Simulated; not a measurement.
# Bi8GaMn3N, a composed functional: a self-consistent calculation at fixed positions

Program: an electronic-structure code (development build), plane waves with its own PAW datasets. The cell is a stack of two films. It was generated, and needn't be a real material.

## Input

Lengths are in Å, energies in eV and positions fractional. Keys for the starting density, mixing and convergence are left out.

```yaml
crystal:
  lattice:
    - [3.717691, 0.000293, -0.001546]
    - [0.893763, 3.471803, -0.004234]
    - [-0.010479, -0.027982, 25.145349]
  atoms:
    - { symbol: Bi, position: [0.836642, 0.796782, 0.046492] }
    - { symbol: Bi, position: [0.172316, 0.119751, 0.147001] }
    - { symbol: Bi, position: [0.510544, 0.454338, 0.244904] }
    - { symbol: Bi, position: [0.846153, 0.792443, 0.34613] }
    - { symbol: Bi, position: [0.16117, 0.134036, 0.446595] }
    - { symbol: Bi, position: [0.522354, 0.447866, 0.545478] }
    - { symbol: Bi, position: [0.844046, 0.785802, 0.645312] }
    - { symbol: Bi, position: [0.172283, 0.11254, 0.742567] }
    - { symbol: Ga, position: [0.115117, 0.174896, 0.937329] }
    - { symbol: Mn, position: [0.117945, 0.676999, 0.849699] }
    - { symbol: Mn, position: [0.606242, 0.18727, 0.851236] }
    - { symbol: Mn, position: [0.608997, 0.701985, 0.938405] }
    - { symbol: "N", position: [0.604407, 0.695668, 0.85029] }
kpoints:
  mp_grid: { grid: [5, 5, 1], shift: [0.0, 0.5, 0.0] }
magnetization:
  spin_polarized: false
scf:
  occupations: { method: fermi_dirac }
  lower_state_search: "off"
hamiltonian:
  pseudopotentials: { kind: paw }
  xc: { exchange: pbe, correlation: lda }
basis:
  ecutwfc: 420
```

## Result

- Free energy: -115937.0547 eV per cell, -8918.2350 eV per atom (its zero depends on the PAW datasets)
- Energy extrapolated to zero smearing: -115936.8056 eV per cell
- Valence electrons: 183
- k-points at the start of the run: 13
- Spin: not polarised

Electrons near each atom are the smooth valence density's integral over a sphere (radii in Å: Bi 1.40, Ga 1.40, Mn 1.40, N 1.02). The spheres may overlap, only waves up to 11 Å⁻¹ are summed, and the values aren't ionic charges.

| Atom | Electrons |
|---|---|
| Bi 1 | 12.79 |
| Bi 2 | 12.80 |
| Bi 3 | 12.81 |
| Bi 4 | 12.80 |
| Bi 5 | 12.81 |
| Bi 6 | 12.81 |
| Bi 7 | 12.82 |
| Bi 8 | 12.79 |
| Ga 9 | 12.36 |
| Mn 10 | 15.44 |
| Mn 11 | 15.74 |
| Mn 12 | 14.67 |
| N 13 | 5.28 |

Long-wave Fourier components of the smooth valence density, as its integral over the cell times exp(-iG·r), in electrons:

| h k l | d, Å | Re | Im |
|---|---|---|---|
| 0 0 1 | 25.145 | 23.5 | 21.4 |
| 0 0 2 | 12.573 | 3.07 | 28.5 |
| 0 0 3 | 8.382 | -14.9 | 20.5 |
| 0 0 4 | 6.286 | -18.9 | 4.56 |
| 0 0 5 | 5.029 | -10.1 | -7.97 |
| 0 0 6 | 4.191 | 2.96 | -7.06 |
| 1 0 0 | 3.600 | 5.50 | 3.31 |
| 0 0 7 | 3.592 | 4.63 | 5.13 |
| 1 0 -1 | 3.564 | 0.96 | 0.89 |
| 1 0 1 | 3.564 | 1.51 | 2.89 |
| 0 1 0 | 3.472 | 8.56 | 7.22 |
| 1 0 -2 | 3.461 | 0.79 | 9.72 |
| 1 0 2 | 3.461 | 0.14 | 3.70 |
| 0 1 -1 | 3.440 | 9.43 | 3.66 |

This state isn't known to be the ground state.
